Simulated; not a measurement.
# Cu4Fe4Se8N, a composed functional: a self-consistent calculation at fixed positions

Program: an electronic-structure code (development build), plane waves with its own PAW datasets. The cell is a crystal's, with a point defect. It was generated, and needn't be a real material.

## Input

Lengths are in Å, energies in eV and positions fractional. Keys for the starting density, mixing and convergence are left out.

```yaml
crystal:
  lattice:
    - [-2.575956, 2.876717, 5.415954]
    - [5.383871, 0.132752, 0.050328]
    - [2.841459, 8.457002, -5.193426]
  atoms:
    - { symbol: Cu, position: [0.9906, 0.017858, 0.985175] }
    - { symbol: Cu, position: [0.506422, 0.974936, 0.533756] }
    - { symbol: Cu, position: [0.145637, 0.271431, 0.609757] }
    - { symbol: Cu, position: [0.605626, 0.206965, 0.125283] }
    - { symbol: Fe, position: [0.252972, 0.520469, 0.250654] }
    - { symbol: Fe, position: [0.745483, 0.517705, 0.742661] }
    - { symbol: Fe, position: [0.399055, 0.72922, 0.872436] }
    - { symbol: Fe, position: [0.891242, 0.74205, 0.371943] }
    - { symbol: Se, position: [0.325426, 0.376369, 0.066258] }
    - { symbol: Se, position: [0.794305, 0.376593, 0.553767] }
    - { symbol: Se, position: [0.195245, 0.145992, 0.433171] }
    - { symbol: Se, position: [0.658289, 0.140388, 0.926361] }
    - { symbol: Se, position: [0.050159, 0.867182, 0.81635] }
    - { symbol: Se, position: [0.597368, 0.89084, 0.307701] }
    - { symbol: Se, position: [0.462547, 0.659043, 0.68553] }
    - { symbol: Se, position: [0.927115, 0.596313, 0.193972] }
    - { symbol: "N", position: [0.032831, 0.762913, 0.60931] }
kpoints:
  mp_grid: { grid: [3, 4, 2], shift: [0.0, 0.5, 0.5] }
magnetization:
  spin_polarized: false
scf:
  occupations: { method: fermi_dirac }
  lower_state_search: "off"
hamiltonian:
  pseudopotentials: { kind: paw }
  xc:
    exchange: { pbe: { weight: 1.0, kappa: 0.592, mu: 0.238 } }
    correlation: lyp
total_charge: 1
basis:
  ecutwfc: 420
```

## Result

- Free energy: -88632.4850 eV per cell, -5213.6756 eV per atom (its zero depends on the PAW datasets)
- Energy extrapolated to zero smearing: -88632.1958 eV per cell
- Valence electrons: 272
- k-points at the start of the run: 12
- Spin: not polarised

Electrons near each atom are the smooth valence density's integral over a sphere (radii in Å: Cu 1.40, Fe 1.40, Se 1.40, N 1.02). The spheres may overlap, only waves up to 11 Å⁻¹ are summed, and the values aren't ionic charges.

| Atom | Electrons |
|---|---|
| Cu 1 | 18.50 |
| Cu 2 | 19.16 |
| Cu 3 | 18.53 |
| Cu 4 | 18.96 |
| Fe 5 | 15.64 |
| Fe 6 | 15.87 |
| Fe 7 | 15.71 |
| Fe 8 | 15.79 |
| Se 9 | 15.15 |
| Se 10 | 15.20 |
| Se 11 | 15.19 |
| Se 12 | 15.19 |
| Se 13 | 15.06 |
| Se 14 | 15.22 |
| Se 15 | 15.88 |
| Se 16 | 15.14 |
| N 17 | 4.45 |

Long-wave Fourier components of the smooth valence density, as its integral over the cell times exp(-iG·r), in electrons:

| h k l | d, Å | Re | Im |
|---|---|---|---|
| 0 0 1 | 9.859 | -6.01 | 6.11 |
| 1 0 0 | 6.171 | -4.66 | 4.65 |
| 1 0 -1 | 5.382 | -4.94 | 5.84 |
| 1 0 1 | 5.092 | -2.96 | 1.64 |
| 0 0 2 | 4.929 | 5.38 | -12.2 |
| 0 1 1 | 4.859 | -3.95 | -3.30 |
| 0 1 0 | 4.845 | 4.78 | 0.32 |
| 1 -1 -1 | 4.779 | 2.74 | -6.27 |
| 1 -1 0 | 4.659 | 0.09 | 1.64 |
| 1 -1 -2 | 4.013 | 4.59 | -10.5 |
| 0 1 2 | 3.994 | 3.80 | -14.7 |
| 1 0 -2 | 3.972 | 4.78 | -17.7 |
| 0 1 -1 | 3.970 | 12.2 | -9.24 |
| 1 -1 1 | 3.809 | 2.12 | 5.38 |

This state isn't known to be the ground state.
